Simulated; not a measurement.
# F8Zr2, r2SCAN: a self-consistent calculation at fixed positions

Program: an electronic-structure code (development build), plane waves with its own PAW datasets. The cell is a known structure type with other elements put in, at an estimated volume. It was generated, and needn't be a real material.

## Input

Lengths are in Å, energies in eV and positions fractional. Keys for the starting density, mixing and convergence are left out.

```yaml
crystal:
  lattice:
    - [-3.203158, 3.203158, 2.817768]
    - [3.203158, -3.203158, 2.817768]
    - [3.203158, 3.203158, -2.817768]
  atoms:
    - { symbol: F, position: [0.3625, 0.7992, 0.5633] }
    - { symbol: F, position: [0.7992, 0.7359, 0.4367] }
    - { symbol: F, position: [0.7359, 0.7992, 0.9367] }
    - { symbol: F, position: [0.7992, 0.3625, 0.0633] }
    - { symbol: F, position: [0.6375, 0.2008, 0.4367] }
    - { symbol: F, position: [0.2008, 0.6375, 0.9367] }
    - { symbol: F, position: [0.2641, 0.2008, 0.0633] }
    - { symbol: F, position: [0.2008, 0.2641, 0.5633] }
    - { symbol: Zr, position: [0.875, 0.125, 0.75] }
    - { symbol: Zr, position: [0.125, 0.875, 0.25] }
kpoints:
  mp_grid: { grid: [4, 4, 4], shift: [0.0, 0.0, 0.0] }
magnetization:
  spin_polarized: false
scf:
  occupations: { method: fermi_dirac }
  lower_state_search: "off"
hamiltonian:
  pseudopotentials: { kind: paw }
  xc: r2scan
basis:
  ecutwfc: 500
```

## Result

- Free energy: -14884.6936 eV per cell, -1488.4694 eV per atom (its zero depends on the PAW datasets)
- Energy extrapolated to zero smearing: -14884.6936 eV per cell
- Valence electrons: 80
- k-points at the start of the run: 13
- Spin: not polarised

Electrons near each atom are the smooth valence density's integral over a sphere (radii in Å: F 0.96, Zr 1.40). The spheres may overlap, only waves up to 11 Å⁻¹ are summed, and the values aren't ionic charges.

| Atom | Electrons |
|---|---|
| F 1 | 6.78 |
| F 2 | 6.78 |
| F 3 | 6.78 |
| F 4 | 6.78 |
| F 5 | 6.78 |
| F 6 | 6.78 |
| F 7 | 6.78 |
| F 8 | 6.78 |
| Zr 9 | 10.20 |
| Zr 10 | 10.20 |

Long-wave Fourier components of the smooth valence density, as its integral over the cell times exp(-iG·r), in electrons:

| h k l | d, Å | Re | Im |
|---|---|---|---|
| 0 1 0 | 4.231 | 9.31 | 0.00 |
| 0 1 -1 | 4.231 | -9.31 | 0.00 |
| 1 0 0 | 4.231 | 9.31 | 0.00 |
| 1 0 -1 | 4.231 | 9.31 | 0.00 |
| 1 -1 1 | 3.203 | -19.0 | 0.00 |
| 1 -1 -1 | 3.203 | 19.0 | 0.00 |
| 0 1 1 | 2.554 | -4.90 | 0.00 |
| 0 1 -2 | 2.554 | 4.90 | 0.00 |
| 1 0 1 | 2.554 | 4.90 | 0.00 |
| 1 0 -2 | 2.554 | 4.90 | 0.00 |
| 1 -2 0 | 2.554 | 4.90 | 0.00 |
| 1 -2 1 | 2.554 | 4.90 | 0.00 |
| 2 -1 0 | 2.554 | 4.90 | 0.00 |
| 2 -1 -1 | 2.554 | -4.90 | 0.00 |

This state isn't known to be the ground state.
